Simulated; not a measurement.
# F2, r2SCAN: a self-consistent calculation at fixed positions

Program: an electronic-structure code (development build), plane waves with its own PAW datasets. The system is an isolated atom, molecule or cluster in a periodic box.

## Input

Lengths are in Å, energies in eV and positions fractional. Keys for the starting density, mixing and convergence are left out.

```yaml
crystal:
  lattice:
    - [9.231286, 0.0, 0.0]
    - [0.0, 9.231286, 0.0]
    - [0.0, 0.0, 9.231286]
  atoms:
    - { symbol: F, position: [0.5, 0.5, 0.442524194], spin: 1.0 }
    - { symbol: F, position: [0.5, 0.5, 0.557475806], spin: 1.0 }
kpoints:
  mp_grid: { grid: [1, 1, 1], shift: [0.0, 0.0, 0.0] }
magnetization:
  spin_polarized: true
scf:
  occupations: { method: gaussian, width: 0.0303 }
hamiltonian:
  pseudopotentials: { kind: paw }
  xc: r2scan
basis:
  ecutwfc: 500
```

## Result

- Free energy: -1609.1427 eV per cell, -804.5713 eV per atom (its zero depends on the PAW datasets)
- Energy extrapolated to zero smearing: -1609.1427 eV per cell
- Valence electrons: 14
- k-points at the start of the run: 1
- Spin: collinear, with every site's spin moment under 0.01 μB

Electrons near each atom are the smooth valence density's integral over a sphere (radii in Å: F 0.96). The spheres may overlap, only waves up to 11 Å⁻¹ are summed, and the values aren't ionic charges.

| Atom | Electrons |
|---|---|
| F 1 | 7.91 |
| F 2 | 7.91 |

Long-wave Fourier components of the smooth valence density, as its integral over the cell times exp(-iG·r), in electrons:

| h k l | d, Å | Re | Im |
|---|---|---|---|
| 0 0 1 | 9.231 | -12.7 | 0.00 |
| 0 1 0 | 9.231 | -13.6 | 0.00 |
| 1 0 0 | 9.231 | -13.6 | 0.00 |
| 0 1 1 | 6.527 | 12.3 | 0.00 |
| 0 1 -1 | 6.527 | 12.3 | 0.00 |
| 1 0 1 | 6.527 | 12.3 | 0.00 |
| 1 0 -1 | 6.527 | 12.3 | 0.00 |
| 1 1 0 | 6.527 | 13.2 | 0.00 |
| 1 -1 0 | 6.527 | 13.2 | 0.00 |
| 1 1 1 | 5.330 | -11.9 | 0.00 |
| 1 1 -1 | 5.330 | -11.9 | 0.00 |
| 1 -1 1 | 5.330 | -11.9 | 0.00 |
| 1 -1 -1 | 5.330 | -11.9 | 0.00 |
| 0 0 2 | 4.616 | 9.18 | 0.00 |

This state isn't known to be the ground state.
